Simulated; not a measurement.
# Li2Rh2Si8, a composed functional: a self-consistent calculation at fixed positions

Program: an electronic-structure code (development build), plane waves with its own PAW datasets. The cell is a known structure type with other elements put in, then strained and with its atoms displaced. It was generated, and needn't be a real material.

## Input

Lengths are in Å, energies in eV and positions fractional. Keys for the starting density, mixing and convergence are left out.

```yaml
crystal:
  lattice:
    - [-0.058129, 5.754323, -0.100186]
    - [5.619883, -0.058129, -0.034914]
    - [2.810993, 2.934514, -4.880072]
  atoms:
    - { symbol: Li, position: [0.989483, 0.991017, 0.006192] }
    - { symbol: Li, position: [0.472369, 0.520705, 0.019417] }
    - { symbol: Rh, position: [0.250944, 0.237891, 0.495467] }
    - { symbol: Rh, position: [0.731846, 0.717963, 0.52472] }
    - { symbol: Si, position: [0.695286, 0.537111, 0.270377] }
    - { symbol: Si, position: [0.528171, 0.031545, 0.253332] }
    - { symbol: Si, position: [0.031456, 0.19458, 0.276359] }
    - { symbol: Si, position: [0.194442, 0.688375, 0.283885] }
    - { symbol: Si, position: [0.796066, 0.302822, 0.704548] }
    - { symbol: Si, position: [0.962716, 0.799556, 0.725454] }
    - { symbol: Si, position: [0.460519, 0.966881, 0.73166] }
    - { symbol: Si, position: [0.303708, 0.481391, 0.72222] }
kpoints:
  mp_grid: { grid: [4, 4, 4], shift: [0.5, 0.0, 0.0] }
magnetization:
  spin_polarized: false
scf:
  occupations: { method: gaussian, width: 0.0968 }
  lower_state_search: "off"
hamiltonian:
  pseudopotentials: { kind: paw }
  xc: { exchange: { pbe: 0.85, b88: 0.15 }, correlation: pbe }
basis:
  ecutwfc: 420
```

## Result

- Free energy: -18311.2846 eV per cell, -1525.9404 eV per atom (its zero depends on the PAW datasets)
- Energy extrapolated to zero smearing: -18311.2782 eV per cell
- Valence electrons: 72
- k-points at the start of the run: 32
- Spin: not polarised

Electrons near each atom are the smooth valence density's integral over a sphere (radii in Å: Li 1.40, Rh 1.40, Si 1.40). The spheres may overlap, only waves up to 11 Å⁻¹ are summed, and the values aren't ionic charges.

| Atom | Electrons |
|---|---|
| Li 1 | 3.69 |
| Li 2 | 3.96 |
| Rh 3 | 17.17 |
| Rh 4 | 17.23 |
| Si 5 | 3.68 |
| Si 6 | 3.52 |
| Si 7 | 3.60 |
| Si 8 | 3.69 |
| Si 9 | 3.81 |
| Si 10 | 3.70 |
| Si 11 | 3.59 |
| Si 12 | 3.74 |

Long-wave Fourier components of the smooth valence density, as its integral over the cell times exp(-iG·r), in electrons:

| h k l | d, Å | Re | Im |
|---|---|---|---|
| 1 0 1 | 5.015 | -1.45 | -0.17 |
| 0 1 1 | 4.880 | -0.46 | 0.72 |
| 1 0 0 | 4.861 | -1.77 | -0.40 |
| 0 1 0 | 4.824 | -1.91 | 0.49 |
| 0 0 1 | 4.810 | -26.0 | 1.33 |
| 1 -1 0 | 4.061 | 26.4 | -1.52 |
| 1 1 1 | 3.978 | 25.7 | 3.67 |
| 1 -1 1 | 3.127 | -17.5 | 3.45 |
| 1 1 2 | 3.118 | -17.7 | -1.81 |
| 1 -1 -1 | 3.079 | -17.8 | 1.45 |
| 1 1 0 | 3.016 | -16.8 | -3.79 |
| 2 0 1 | 2.875 | 21.0 | 1.33 |
| 1 0 2 | 2.844 | 3.08 | 0.18 |
| 0 2 1 | 2.809 | 20.2 | 3.75 |

This state isn't known to be the ground state.
